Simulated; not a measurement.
# B2Sc3S8Na, a composed functional: a self-consistent calculation at fixed positions

Program: an electronic-structure code (development build), plane waves with its own PAW datasets. The cell is a known structure type with other elements put in, at an estimated volume. It was generated, and needn't be a real material.

## Input

Lengths are in Å, energies in eV and positions fractional. Keys for the starting density, mixing and convergence are left out.

```yaml
crystal:
  lattice:
    - [3.699113, 6.407051, 0.0]
    - [-3.699113, 6.407051, 0.0]
    - [0.0, 0.0, 5.9256]
  atoms:
    - { symbol: B, position: [0.66667, 0.66666, 0.39747] }
    - { symbol: B, position: [0.33333, 0.33334, 0.60253] }
    - { symbol: Sc, position: [0.5, 0.5, 0.0] }
    - { symbol: Sc, position: [0.0, 0.5, 0.0] }
    - { symbol: Sc, position: [0.5, 0.0, 0.0] }
    - { symbol: S, position: [0.66667, 0.66666, 0.76784] }
    - { symbol: S, position: [0.33333, 0.33334, 0.23216] }
    - { symbol: S, position: [0.3558, 0.8221, 0.23651] }
    - { symbol: S, position: [0.8221, 0.3558, 0.23651] }
    - { symbol: S, position: [0.8221, 0.8221, 0.23651] }
    - { symbol: S, position: [0.1779, 0.1779, 0.76349] }
    - { symbol: S, position: [0.1779, 0.6442, 0.76349] }
    - { symbol: S, position: [0.6442, 0.1779, 0.76349] }
    - { symbol: Na, position: [0.0, 0.0, 0.5] }
kpoints:
  mp_grid: { grid: [3, 3, 3], shift: [0.0, 0.0, 0.0] }
magnetization:
  spin_polarized: false
scf:
  occupations: { method: fermi_dirac }
  lower_state_search: "off"
hamiltonian:
  pseudopotentials: { kind: paw }
  xc: { exchange: pbe, correlation: vwn5 }
basis:
  ecutwfc: 420
```

## Result

- Free energy: -15660.4179 eV per cell, -1118.6013 eV per atom (its zero depends on the PAW datasets)
- Energy extrapolated to zero smearing: -15660.4177 eV per cell
- Valence electrons: 96
- k-points at the start of the run: 7
- Spin: not polarised

Electrons near each atom are the smooth valence density's integral over a sphere (radii in Å: B 1.15, Sc 1.40, S 1.32, Na 1.40). The spheres may overlap, only waves up to 11 Å⁻¹ are summed, and the values aren't ionic charges.

| Atom | Electrons |
|---|---|
| B 1 | 2.36 |
| B 2 | 2.36 |
| Sc 3 | 9.75 |
| Sc 4 | 9.75 |
| Sc 5 | 9.75 |
| S 6 | 5.47 |
| S 7 | 5.47 |
| S 8 | 5.42 |
| S 9 | 5.42 |
| S 10 | 5.42 |
| S 11 | 5.42 |
| S 12 | 5.42 |
| S 13 | 5.42 |
| Na 14 | 8.35 |

Long-wave Fourier components of the smooth valence density, as its integral over the cell times exp(-iG·r), in electrons:

| h k l | d, Å | Re | Im |
|---|---|---|---|
| 0 1 0 | 6.407 | -6.06 | 0.00 |
| 1 1 0 | 6.407 | -6.06 | 0.00 |
| 1 0 0 | 6.407 | -6.06 | 0.00 |
| 0 0 1 | 5.926 | 19.2 | 0.00 |
| 0 1 1 | 4.350 | -11.2 | 0.00 |
| 0 1 -1 | 4.350 | -17.7 | 0.00 |
| 1 0 1 | 4.350 | -11.2 | 0.00 |
| 1 0 -1 | 4.350 | -17.7 | 0.00 |
| 1 1 1 | 4.350 | -17.7 | 0.00 |
| 1 1 -1 | 4.350 | -11.2 | 0.00 |
| 1 2 0 | 3.699 | 3.17 | 0.00 |
| 1 -1 0 | 3.699 | 3.17 | 0.00 |
| 2 1 0 | 3.699 | 3.17 | 0.00 |
| 0 2 0 | 3.204 | 13.6 | 0.00 |

This state isn't known to be the ground state.
